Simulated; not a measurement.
# Ir2F12Ba2S, r2SCAN: a self-consistent calculation at fixed positions

Program: an electronic-structure code (development build), plane waves with its own PAW datasets. The cell is a crystal's, with a point defect. It was generated, and needn't be a real material.

## Input

Lengths are in Å, energies in eV and positions fractional. Keys for the starting density, mixing and convergence are left out.

```yaml
crystal:
  lattice:
    - [3.844852, 2.187269, 2.480368]
    - [-3.905698, -2.183702, 5.050303]
    - [3.859887, -6.54915, -0.034027]
  atoms:
    - { symbol: Ir, position: [0.017598, 0.006232, 0.99182] }
    - { symbol: Ir, position: [0.996547, 0.513001, 0.497924] }
    - { symbol: F, position: [0.22184, 0.619576, 0.312877] }
    - { symbol: F, position: [0.217928, 0.125413, 0.808922] }
    - { symbol: F, position: [0.936352, 0.275458, 0.024297] }
    - { symbol: F, position: [0.907488, 0.769672, 0.557244] }
    - { symbol: F, position: [0.307482, 0.083744, 0.146803] }
    - { symbol: F, position: [0.318218, 0.574903, 0.662979] }
    - { symbol: F, position: [0.783613, 0.852897, 0.188577] }
    - { symbol: F, position: [0.779269, 0.362228, 0.696914] }
    - { symbol: F, position: [0.062617, 0.230537, 0.454674] }
    - { symbol: F, position: [0.054352, 0.714886, 0.962499] }
    - { symbol: F, position: [0.701585, 0.404294, 0.352716] }
    - { symbol: F, position: [0.658595, 0.919788, 0.846329] }
    - { symbol: Ba, position: [0.515885, 0.002328, 0.508905] }
    - { symbol: Ba, position: [0.506804, 0.509827, 0.00322] }
    - { symbol: S, position: [0.916804, 0.293161, 0.237316] }
kpoints:
  mp_grid: { grid: [4, 3, 3], shift: [0.0, 0.5, 0.5] }
magnetization:
  spin_polarized: false
scf:
  occupations: { method: fermi_dirac }
  lower_state_search: "off"
hamiltonian:
  pseudopotentials: { kind: paw }
  xc: r2scan
basis:
  ecutwfc: 500
```

## Result

- Free energy: -46448.8970 eV per cell, -2732.2881 eV per atom (its zero depends on the PAW datasets)
- Energy extrapolated to zero smearing: -46448.8721 eV per cell
- Valence electrons: 144
- k-points at the start of the run: 19
- Spin: not polarised

Electrons near each atom are the smooth valence density's integral over a sphere (radii in Å: Ir 1.40, F 0.96, Ba 1.40, S 1.32). The spheres may overlap, only waves up to 11 Å⁻¹ are summed, and the values aren't ionic charges.

| Atom | Electrons |
|---|---|
| Ir 1 | 16.63 |
| Ir 2 | 16.75 |
| F 3 | 6.82 |
| F 4 | 6.84 |
| F 5 | 6.91 |
| F 6 | 6.75 |
| F 7 | 6.79 |
| F 8 | 6.71 |
| F 9 | 6.73 |
| F 10 | 6.74 |
| F 11 | 6.77 |
| F 12 | 6.71 |
| F 13 | 6.91 |
| F 14 | 6.70 |
| Ba 15 | 7.25 |
| Ba 16 | 7.26 |
| S 17 | 6.64 |

Long-wave Fourier components of the smooth valence density, as its integral over the cell times exp(-iG·r), in electrons:

| h k l | d, Å | Re | Im |
|---|---|---|---|
| 0 0 1 | 7.601 | 1.39 | -2.29 |
| 0 1 0 | 6.593 | -2.27 | -4.24 |
| 0 1 -1 | 5.021 | 32.8 | -3.48 |
| 1 0 0 | 4.956 | 35.9 | 2.82 |
| 0 1 1 | 4.940 | 26.4 | 2.01 |
| 1 -1 0 | 4.439 | -3.29 | 2.11 |
| 1 0 1 | 4.165 | 1.58 | -7.08 |
| 1 0 -1 | 4.137 | -0.93 | 0.93 |
| 1 -1 1 | 3.863 | 29.2 | 1.25 |
| 1 -1 -1 | 3.804 | 29.2 | -3.25 |
| 0 0 2 | 3.800 | 23.9 | 0.95 |
| 1 1 0 | 3.610 | -2.40 | -4.75 |
| 0 1 -2 | 3.316 | -1.86 | 2.61 |
| 0 2 0 | 3.296 | 14.2 | -2.25 |

This state isn't known to be the ground state.
